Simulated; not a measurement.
# NiF3Na, PBE +U: a self-consistent calculation at fixed positions

Program: an electronic-structure code (development build), plane waves with its own PAW datasets. The cell is a known structure type with other elements put in, at an estimated volume. It was generated, and needn't be a real material.

## Input

Lengths are in Å, energies in eV and positions fractional. Keys for the starting density, mixing and convergence are left out.

```yaml
crystal:
  lattice:
    - [4.06359874, 0.0, 0.0]
    - [0.0, 4.06359874, 0.0]
    - [0.0, 0.0, 4.06359874]
  atoms:
    - { symbol: Ni, position: [0.0, 0.0, 0.0], spin: 2.0 }
    - { symbol: F, position: [0.5, 0.0, 0.0] }
    - { symbol: F, position: [0.0, 0.5, 0.0] }
    - { symbol: F, position: [0.0, 0.0, 0.5] }
    - { symbol: Na, position: [0.5, 0.5, 0.5] }
kpoints:
  mp_grid: { grid: [5, 5, 5], shift: [0.5, 0.5, 0.5] }
magnetization:
  spin_polarized: true
scf:
  occupations: { method: fermi_dirac, width: 0.0327 }
hamiltonian:
  pseudopotentials: { kind: paw }
  xc: pbe
  hubbard:
    projectors: all-electron-ortho-atomic
    sites: [{ species: Ni, l: d, u_eff: 5.09 }]
basis:
  ecutwfc: 420
```

## Result

- Free energy: -9752.6254 eV per cell, -1950.5251 eV per atom (its zero depends on the PAW datasets)
- Energy extrapolated to zero smearing: -9752.6254 eV per cell
- Valence electrons: 48
- k-points at the start of the run: 10
- Spin: collinear
- Total spin moment of the cell: about 2.0 μB

Electrons near each atom are the smooth valence density's integral over a sphere (radii in Å: Ni 1.38, F 0.96, Na 1.40). The spheres may overlap, only waves up to 11 Å⁻¹ are summed, and the values aren't ionic charges. The spin moments are the program's own, from other spheres that don't overlap.

| Atom | Electrons | Spin moment, μB |
|---|---|---|
| Ni 1 | 17.42 | 1.76 |
| F 2 | 6.72 | 0.05 |
| F 3 | 6.72 | 0.05 |
| F 4 | 6.72 | 0.05 |
| Na 5 | 8.10 | 0.00 |

Eigenvalues of the Hubbard occupation matrices (spin up; spin down):

- Ni 1 3d: 1.00 1.00 1.00 1.00 1.00; 0.09 0.09 1.00 1.00 1.00

Long-wave Fourier components of the smooth valence density, as the integral over the cell of the density times exp(-iG·r), in electrons:

| h k l | d, Å | Re | Im |
|---|---|---|---|
| 0 0 1 | 4.064 | 13.8 | 0.00 |
| 0 1 0 | 4.064 | 13.8 | 0.00 |
| 1 0 0 | 4.064 | 13.8 | 0.00 |
| 0 1 1 | 2.873 | 14.2 | 0.00 |
| 0 1 -1 | 2.873 | 14.2 | 0.00 |
| 1 0 1 | 2.873 | 14.2 | 0.00 |
| 1 0 -1 | 2.873 | 14.2 | 0.00 |
| 1 1 0 | 2.873 | 14.2 | 0.00 |
| 1 -1 0 | 2.873 | 14.2 | 0.00 |
| 1 1 1 | 2.346 | -8.14 | 0.00 |
| 1 1 -1 | 2.346 | -8.14 | 0.00 |
| 1 -1 1 | 2.346 | -8.14 | 0.00 |
| 1 -1 -1 | 2.346 | -8.14 | 0.00 |
| 0 0 2 | 2.032 | 28.2 | 0.00 |

This state isn't known to be the ground state.
